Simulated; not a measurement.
# H2Cl2Er2, PBE: a self-consistent calculation at fixed positions

Program: an electronic-structure code (development build), plane waves with its own PAW datasets. The cell is strained, with displaced atoms. It was generated, and needn't be a real material.

## Input

Lengths are in Å, energies in eV and positions fractional. Keys for the starting density, mixing and convergence are left out.

```yaml
crystal:
  lattice:
    - [1.81531, 3.143749, 0.000888]
    - [-1.803929, 3.137178, 0.000958]
    - [-1.807892, 1.046139, 8.852309]
  atoms:
    - { symbol: H, position: [0.278385, 0.581157, 0.597813] }
    - { symbol: H, position: [0.798528, 0.476462, 0.40938] }
    - { symbol: Cl, position: [0.35944, 0.223925, 0.194687] }
    - { symbol: Cl, position: [0.59672, 0.847729, 0.815123] }
    - { symbol: Er, position: [0.11978, 0.776355, 0.339615] }
    - { symbol: Er, position: [0.908434, 0.210982, 0.648895] }
kpoints:
  mp_grid: { grid: [6, 6, 2], shift: [0.0, 0.5, 0.0] }
magnetization:
  spin_polarized: false
scf:
  occupations: { method: fermi_dirac }
  lower_state_search: "off"
hamiltonian:
  pseudopotentials: { kind: paw }
  xc: pbe
basis:
  ecutwfc: 420
```

## Result

- Free energy: -26369.6014 eV per cell, -4394.9336 eV per atom (its zero depends on the PAW datasets)
- Energy extrapolated to zero smearing: -26369.0880 eV per cell
- Valence electrons: 60
- k-points at the start of the run: 36
- Spin: not polarised

Electrons near each atom are the smooth valence density's integral over a sphere (radii in Å: H 0.66, Cl 1.28, Er 1.40). The spheres may overlap, only waves up to 11 Å⁻¹ are summed, and the values aren't ionic charges.

| Atom | Electrons |
|---|---|
| H 1 | 0.73 |
| H 2 | 0.73 |
| Cl 3 | 6.47 |
| Cl 4 | 6.38 |
| Er 5 | 20.37 |
| Er 6 | 20.28 |

Long-wave Fourier components of the smooth valence density, as its integral over the cell times exp(-iG·r), in electrons:

| h k l | d, Å | Re | Im |
|---|---|---|---|
| 0 0 1 | 8.852 | -20.2 | -0.94 |
| 0 0 2 | 4.426 | -19.5 | -0.45 |
| 1 0 0 | 3.119 | 18.1 | -2.89 |
| 1 1 0 | 3.119 | 16.4 | -0.71 |
| 0 1 1 | 3.110 | 16.4 | 2.74 |
| 1 1 1 | 3.057 | 2.36 | 0.45 |
| 1 0 -1 | 3.056 | 3.55 | 0.43 |
| 0 1 0 | 3.047 | 7.22 | -0.10 |
| 0 0 3 | 2.951 | 22.2 | 3.61 |
| 1 0 1 | 2.839 | -31.9 | 0.57 |
| 1 1 -1 | 2.838 | -31.2 | 2.40 |
| 0 1 2 | 2.832 | -33.3 | -1.39 |
| 1 1 2 | 2.704 | -16.9 | -2.07 |
| 1 0 -2 | 2.703 | -15.9 | 4.68 |

This state isn't known to be the ground state.
